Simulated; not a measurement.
# Li4In8W2, LDA: a self-consistent calculation at fixed positions

Program: an electronic-structure code (development build), plane waves with its own PAW datasets. The cell is a known structure type with other elements put in, at an estimated volume. It was generated, and needn't be a real material.

## Input

Lengths are in Å, energies in eV and positions fractional. Keys for the starting density, mixing and convergence are left out.

```yaml
crystal:
  lattice:
    - [6.10026241, 3.71858919, 0.0]
    - [6.10026241, -3.71858919, 0.0]
    - [0.06135809, 0.0, -6.24460362]
  atoms:
    - { symbol: Li, position: [0.188, 0.464, 0.805] }
    - { symbol: Li, position: [0.536, 0.812, 0.695] }
    - { symbol: Li, position: [0.812, 0.536, 0.195] }
    - { symbol: Li, position: [0.464, 0.188, 0.305] }
    - { symbol: In, position: [0.484, 0.236, 0.621] }
    - { symbol: In, position: [0.764, 0.516, 0.879] }
    - { symbol: In, position: [0.516, 0.764, 0.379] }
    - { symbol: In, position: [0.236, 0.484, 0.121] }
    - { symbol: In, position: [0.031, 0.191, 0.437] }
    - { symbol: In, position: [0.809, 0.969, 0.063] }
    - { symbol: In, position: [0.969, 0.809, 0.563] }
    - { symbol: In, position: [0.191, 0.031, 0.937] }
    - { symbol: W, position: [0.8298, 0.1702, 0.75] }
    - { symbol: W, position: [0.1702, 0.8298, 0.25] }
kpoints:
  mp_grid: { grid: [3, 3, 3], shift: [0.5, 0.5, 0.0] }
magnetization:
  spin_polarized: false
scf:
  occupations: { method: methfessel_paxton, width: 0.0603 }
  lower_state_search: "off"
hamiltonian:
  pseudopotentials: { kind: paw }
  xc: lda
basis:
  ecutwfc: 420
```

## Result

- Free energy: -64707.8720 eV per cell, -4621.9909 eV per atom (its zero depends on the PAW datasets)
- Energy extrapolated to zero smearing: -64707.8705 eV per cell
- Valence electrons: 144
- k-points at the start of the run: 10
- Spin: not polarised

Electrons near each atom are the smooth valence density's integral over a sphere (radii in Å: Li 1.40, In 1.40, W 1.40). The spheres may overlap, only waves up to 11 Å⁻¹ are summed, and the values aren't ionic charges.

| Atom | Electrons |
|---|---|
| Li 1 | 3.46 |
| Li 2 | 3.46 |
| Li 3 | 3.46 |
| Li 4 | 3.46 |
| In 5 | 11.80 |
| In 6 | 11.80 |
| In 7 | 11.80 |
| In 8 | 11.80 |
| In 9 | 11.76 |
| In 10 | 11.76 |
| In 11 | 11.76 |
| In 12 | 11.76 |
| W 13 | 13.02 |
| W 14 | 13.02 |

Long-wave Fourier components of the smooth valence density, as its integral over the cell times exp(-iG·r), in electrons:

| h k l | d, Å | Re | Im |
|---|---|---|---|
| 1 0 0 | 6.350 | 18.3 | 0.00 |
| 0 1 0 | 6.350 | 18.3 | 0.00 |
| 1 1 0 | 6.100 | 17.4 | 0.00 |
| 0 1 1 | 4.464 | 15.6 | 0.00 |
| 1 0 1 | 4.464 | -15.6 | 0.00 |
| 0 1 -1 | 4.441 | -28.1 | 0.00 |
| 1 0 -1 | 4.441 | 28.1 | 0.00 |
| 1 -1 0 | 3.719 | 8.48 | 0.00 |
| 1 2 0 | 3.568 | 20.2 | 0.00 |
| 2 1 0 | 3.568 | 20.2 | 0.00 |
| 1 -1 1 | 3.195 | 11.8 | 0.00 |
| 1 -1 -1 | 3.195 | -11.8 | 0.00 |
| 2 0 0 | 3.175 | -5.01 | 0.00 |
| 0 2 0 | 3.175 | -5.01 | 0.00 |

This state isn't known to be the ground state.
